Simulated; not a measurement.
# K2Cl6Pb, PBE: a self-consistent calculation at fixed positions

Program: an electronic-structure code (development build), plane waves with its own PAW datasets. The cell is a known structure type with other elements put in, at an estimated volume. It was generated, and needn't be a real material.

## Input

Lengths are in Å, energies in eV and positions fractional. Keys for the starting density, mixing and convergence are left out.

```yaml
crystal:
  lattice:
    - [0.0, 5.109488, 5.109488]
    - [5.109488, 0.0, 5.109488]
    - [5.109488, 5.109488, 0.0]
  atoms:
    - { symbol: K, position: [0.25, 0.25, 0.25] }
    - { symbol: K, position: [0.75, 0.75, 0.75] }
    - { symbol: Cl, position: [0.7698, 0.2302, 0.2302] }
    - { symbol: Cl, position: [0.2302, 0.7698, 0.2302] }
    - { symbol: Cl, position: [0.2302, 0.7698, 0.7698] }
    - { symbol: Cl, position: [0.7698, 0.2302, 0.7698] }
    - { symbol: Cl, position: [0.2302, 0.2302, 0.7698] }
    - { symbol: Cl, position: [0.7698, 0.7698, 0.2302] }
    - { symbol: Pb, position: [0.0, 0.0, 0.0] }
kpoints:
  mp_grid: { grid: [3, 3, 3], shift: [0.0, 0.0, 0.0] }
magnetization:
  spin_polarized: false
scf:
  occupations: { method: fermi_dirac }
  lower_state_search: "off"
hamiltonian:
  pseudopotentials: { kind: paw }
  xc: pbe
basis:
  ecutwfc: 420
```

## Result

- Free energy: -21468.8689 eV per cell, -2385.4299 eV per atom (its zero depends on the PAW datasets)
- Energy extrapolated to zero smearing: -21468.8689 eV per cell
- Valence electrons: 74
- k-points at the start of the run: 4
- Spin: not polarised

Electrons near each atom are the smooth valence density's integral over a sphere (radii in Å: K 1.40, Cl 1.28, Pb 1.40). The spheres may overlap, only waves up to 11 Å⁻¹ are summed, and the values aren't ionic charges.

| Atom | Electrons |
|---|---|
| K 1 | 7.77 |
| K 2 | 7.77 |
| Cl 3 | 6.29 |
| Cl 4 | 6.29 |
| Cl 5 | 6.29 |
| Cl 6 | 6.29 |
| Cl 7 | 6.29 |
| Cl 8 | 6.29 |
| Pb 9 | 12.48 |

Long-wave Fourier components of the smooth valence density, as its integral over the cell times exp(-iG·r), in electrons:

| h k l | d, Å | Re | Im |
|---|---|---|---|
| 0 0 1 | 5.900 | 15.8 | 0.00 |
| 0 1 0 | 5.900 | 15.8 | 0.00 |
| 1 0 0 | 5.900 | 15.8 | 0.00 |
| 1 1 1 | 5.900 | 15.8 | 0.00 |
| 0 1 1 | 5.109 | 8.34 | 0.00 |
| 1 0 1 | 5.109 | 8.34 | 0.00 |
| 1 1 0 | 5.109 | 8.34 | 0.00 |
| 0 1 -1 | 3.613 | 12.0 | 0.00 |
| 1 0 -1 | 3.613 | 12.0 | 0.00 |
| 1 1 2 | 3.613 | 12.0 | 0.00 |
| 1 -1 0 | 3.613 | 12.0 | 0.00 |
| 1 2 1 | 3.613 | 12.0 | 0.00 |
| 2 1 1 | 3.613 | 12.0 | 0.00 |
| 0 1 2 | 3.081 | 6.72 | 0.00 |

This state isn't known to be the ground state.
